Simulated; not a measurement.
# LuS2Rb, a composed functional: a self-consistent calculation at fixed positions

Program: an electronic-structure code (development build), plane waves with its own PAW datasets. The cell is strained, with displaced atoms. It was generated, and needn't be a real material.

## Input

Lengths are in Å, energies in eV and positions fractional. Keys for the starting density, mixing and convergence are left out.

```yaml
crystal:
  lattice:
    - [1.953683, 3.283448, 0.037552]
    - [-1.945287, 3.2786, 0.052843]
    - [-0.031965, -2.0878, 7.352789]
  atoms:
    - { symbol: Lu, position: [0.504149, 0.504426, 0.499082] }
    - { symbol: S, position: [0.308821, 0.219592, 0.696562] }
    - { symbol: S, position: [0.795678, 0.775095, 0.312493] }
    - { symbol: Rb, position: [0.973193, 0.024473, 0.006308] }
kpoints:
  mp_grid: { grid: [5, 5, 3], shift: [0.0, 0.5, 0.0] }
magnetization:
  spin_polarized: false
scf:
  occupations: { method: gaussian, width: 0.0188 }
  lower_state_search: "off"
hamiltonian:
  pseudopotentials: { kind: paw }
  xc: { exchange: r2scan, correlation: pbesol }
basis:
  ecutwfc: 500
```

## Result

- Free energy: -19865.6948 eV per cell, -4966.4237 eV per atom (its zero depends on the PAW datasets)
- Energy extrapolated to zero smearing: -19865.6948 eV per cell
- Valence electrons: 46
- k-points at the start of the run: 38
- Spin: not polarised

Electrons near each atom are the smooth valence density's integral over a sphere (radii in Å: Lu 1.40, S 1.32, Rb 1.40). The spheres may overlap, only waves up to 11 Å⁻¹ are summed, and the values aren't ionic charges.

| Atom | Electrons |
|---|---|
| Lu 1 | 22.98 |
| S 2 | 5.56 |
| S 3 | 5.57 |
| Rb 4 | 7.54 |

Long-wave Fourier components of the smooth valence density, as its integral over the cell times exp(-iG·r), in electrons:

| h k l | d, Å | Re | Im |
|---|---|---|---|
| 0 0 1 | 7.381 | -19.2 | -0.31 |
| 0 0 2 | 3.690 | 18.8 | 0.12 |
| 1 0 0 | 3.321 | -13.7 | 1.34 |
| 0 1 0 | 3.320 | -12.3 | -0.20 |
| 1 1 -1 | 3.232 | -11.9 | 0.90 |
| 1 0 -1 | 3.205 | 16.9 | 2.04 |
| 0 1 -1 | 3.186 | 16.3 | -1.38 |
| 1 1 0 | 3.169 | 16.5 | 0.95 |
| 0 1 1 | 2.891 | 25.2 | -1.19 |
| 1 0 1 | 2.879 | 25.3 | -1.54 |
| 1 1 -2 | 2.789 | 23.9 | -1.72 |
| 1 1 1 | 2.671 | -10.5 | -0.03 |
| 1 0 -2 | 2.665 | -9.67 | 0.63 |
| 0 1 -2 | 2.644 | -10.2 | 0.53 |

This state isn't known to be the ground state.
